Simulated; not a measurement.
# BO, r2SCAN: a self-consistent calculation at fixed positions

Program: an electronic-structure code (development build), plane waves with its own PAW datasets. The cell is a known structure type with other elements put in, then strained and with its atoms displaced. It was generated, and needn't be a real material.

## Input

Lengths are in Å, energies in eV and positions fractional. Keys for the starting density, mixing and convergence are left out.

```yaml
crystal:
  lattice:
    - [-0.022099, 2.071287, 1.95844]
    - [1.984427, -0.007576, 1.943917]
    - [1.94268, 2.015017, 0.034171]
  atoms:
    - { symbol: B, position: [0.009957, 0.986239, 0.999098] }
    - { symbol: O, position: [0.492188, 0.498151, 0.506572] }
kpoints:
  mp_grid: { grid: [8, 8, 8], shift: [0.0, 0.0, 0.0] }
magnetization:
  spin_polarized: false
scf:
  occupations: { method: fermi_dirac }
  lower_state_search: "off"
hamiltonian:
  pseudopotentials: { kind: paw }
  xc: r2scan
basis:
  ecutwfc: 500
```

## Result

- Free energy: -720.8225 eV per cell, -360.4113 eV per atom (its zero depends on the PAW datasets)
- Energy extrapolated to zero smearing: -720.8141 eV per cell
- Valence electrons: 9
- k-points at the start of the run: 260
- Spin: not polarised

Electrons near each atom are the smooth valence density's integral over a sphere (radii in Å: B 1.15, O 0.95). The spheres may overlap, only waves up to 11 Å⁻¹ are summed, and the values aren't ionic charges.

| Atom | Electrons |
|---|---|
| B 1 | 2.34 |
| O 2 | 5.61 |

Long-wave Fourier components of the smooth valence density, as its integral over the cell times exp(-iG·r), in electrons:

| h k l | d, Å | Re | Im |
|---|---|---|---|
| 1 0 0 | 2.324 | -2.91 | -0.20 |
| 0 1 0 | 2.303 | -2.90 | 0.00 |
| 1 1 1 | 2.293 | -2.89 | -0.05 |
| 0 0 1 | 2.240 | -2.84 | 0.14 |
| 1 0 1 | 2.046 | 3.49 | 0.01 |
| 0 1 1 | 1.974 | 3.28 | -0.07 |
| 1 1 0 | 1.934 | 3.16 | 0.18 |
| 1 -1 0 | 1.444 | 1.63 | 0.06 |
| 2 1 1 | 1.423 | 1.56 | 0.11 |
| 1 1 2 | 1.398 | 1.47 | -0.03 |
| 1 2 1 | 1.389 | 1.44 | 0.04 |
| 0 1 -1 | 1.388 | 1.44 | 0.07 |
| 1 0 -1 | 1.374 | 1.39 | 0.13 |
| 2 0 1 | 1.241 | -1.10 | -0.05 |

This state isn't known to be the ground state.
